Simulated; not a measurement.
# ErAg, r2SCAN +U: a self-consistent calculation at fixed positions

Program: an electronic-structure code (development build), plane waves with its own PAW datasets. The cell is a known structure type with other elements put in, then strained and with its atoms displaced. It was generated, and needn't be a real material.

## Input

Lengths are in Å, energies in eV and positions fractional. Keys for the starting density, mixing and convergence are left out.

```yaml
crystal:
  lattice:
    - [3.658048, 0.007335, -0.031607]
    - [0.007335, 3.623124, -0.039292]
    - [-0.031607, -0.039292, 3.539361]
  atoms:
    - { symbol: Er, position: [0.504753, 0.527165, 0.461208] }
    - { symbol: Ag, position: [0.946571, 0.086754, 0.959553] }
kpoints:
  mp_grid: { grid: [5, 5, 5], shift: [0.0, 0.5, 0.0] }
magnetization:
  spin_polarized: true
scf:
  occupations: { method: cold, width: 0.0225 }
hamiltonian:
  pseudopotentials: { kind: paw }
  xc: r2scan
  hubbard:
    projectors: all-electron-ortho-atomic
    sites: [{ species: Er, l: f, u_eff: 4.03 }]
basis:
  ecutwfc: 500
```

## Result

- Free energy: -19703.9338 eV per cell, -9851.9669 eV per atom (its zero depends on the PAW datasets)
- Energy extrapolated to zero smearing: -19703.9337 eV per cell
- Valence electrons: 41
- k-points at the start of the run: 63
- Spin: collinear
- Total spin moment of the cell: about 3.1 μB

Electrons near each atom are the smooth valence density's integral over a sphere (radii in Å: Er 1.40, Ag 1.40). The spheres may overlap, only waves up to 11 Å⁻¹ are summed, and the values aren't ionic charges. The spin moments are the program's own, from other spheres that don't overlap.

| Atom | Electrons | Spin moment, μB |
|---|---|---|
| Er 1 | 19.74 | 3.04 |
| Ag 2 | 18.18 | 0.00 |

Eigenvalues of the Hubbard occupation matrices (spin up; spin down):

- Er 1 4f: 1.00 1.00 1.00 1.00 1.00 1.00 1.00; 0.00 0.01 0.01 1.00 1.00 1.00 1.00

Long-wave Fourier components of the smooth valence density, as its integral over the cell times exp(-iG·r), in electrons:

| h k l | d, Å | Re | Im |
|---|---|---|---|
| 1 0 0 | 3.658 | -2.50 | 5.23 |
| 0 1 0 | 3.622 | -3.52 | -4.71 |
| 0 0 1 | 3.538 | -1.66 | -0.26 |
| 1 1 0 | 2.579 | 23.4 | -4.86 |
| 1 -1 0 | 2.569 | 19.7 | 10.3 |
| 1 0 -1 | 2.566 | 23.3 | -2.54 |
| 0 1 -1 | 2.559 | 19.3 | -13.0 |
| 1 0 1 | 2.521 | 21.3 | 8.72 |
| 0 1 1 | 2.504 | 22.8 | -2.19 |
| 1 1 -1 | 2.112 | -1.82 | 0.68 |
| 1 -1 1 | 2.082 | -6.20 | 3.89 |
| 1 -1 -1 | 2.076 | -3.54 | 6.17 |
| 1 1 1 | 2.057 | -1.93 | -0.07 |
| 2 0 0 | 1.829 | 14.7 | 4.02 |

This state isn't known to be the ground state. An open f shell has many self-consistent states, and a run often ends in a higher one.
